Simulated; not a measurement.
# HgCl2, r2SCAN: a self-consistent calculation at fixed positions

Program: an electronic-structure code (development build), plane waves with its own PAW datasets. The cell is a known structure type with other elements put in, at an estimated volume. It was generated, and needn't be a real material.

## Input

Lengths are in Å, energies in eV and positions fractional. Keys for the starting density, mixing and convergence are left out.

```yaml
crystal:
  lattice:
    - [1.194629, -3.673423, 0.0]
    - [0.0, 2.030961, -3.285786]
    - [6.245102, 0.0, 0.0]
  atoms:
    - { symbol: Hg, position: [0.0, 0.0, 0.0] }
    - { symbol: Cl, position: [0.5, 0.75, 0.75] }
    - { symbol: Cl, position: [0.5, 0.25, 0.25] }
kpoints:
  mp_grid: { grid: [6, 6, 3], shift: [0.0, 0.0, 0.0] }
magnetization:
  spin_polarized: false
scf:
  occupations: { method: cold, width: 0.2396 }
  lower_state_search: "off"
hamiltonian:
  pseudopotentials: { kind: paw }
  xc: r2scan
basis:
  ecutwfc: 500
```

## Result

- Free energy: -15997.1089 eV per cell, -5332.3696 eV per atom (its zero depends on the PAW datasets)
- Energy extrapolated to zero smearing: -15997.1089 eV per cell
- Valence electrons: 34
- k-points at the start of the run: 34
- Spin: not polarised

Electrons near each atom are the smooth valence density's integral over a sphere (radii in Å: Hg 1.40, Cl 1.28). The spheres may overlap, only waves up to 11 Å⁻¹ are summed, and the values aren't ionic charges.

| Atom | Electrons |
|---|---|
| Hg 1 | 18.42 |
| Cl 2 | 6.19 |
| Cl 3 | 6.19 |

Long-wave Fourier components of the smooth valence density, as the integral over the cell of the density times exp(-iG·r), in electrons:

| h k l | d, Å | Re | Im |
|---|---|---|---|
| 0 0 1 | 5.833 | 17.3 | 0.00 |
| 1 0 1 | 3.286 | 13.3 | 0.00 |
| 0 1 0 | 3.286 | 13.3 | 0.00 |
| 1 -1 0 | 3.286 | 13.3 | 0.00 |
| 1 0 0 | 3.125 | 5.50 | 0.00 |
| 0 1 1 | 3.125 | 5.50 | 0.00 |
| 1 -1 1 | 3.125 | 5.50 | 0.00 |
| 0 0 2 | 2.917 | 5.57 | 0.00 |
| 1 -1 -1 | 2.657 | 17.0 | 0.00 |
| 0 1 -1 | 2.657 | 17.0 | 0.00 |
| 1 0 2 | 2.657 | 17.0 | 0.00 |
| 1 0 -1 | 2.418 | 10.1 | 0.00 |
| 0 1 2 | 2.418 | 10.1 | 0.00 |
| 1 -1 2 | 2.418 | 10.1 | 0.00 |

This state isn't known to be the ground state.
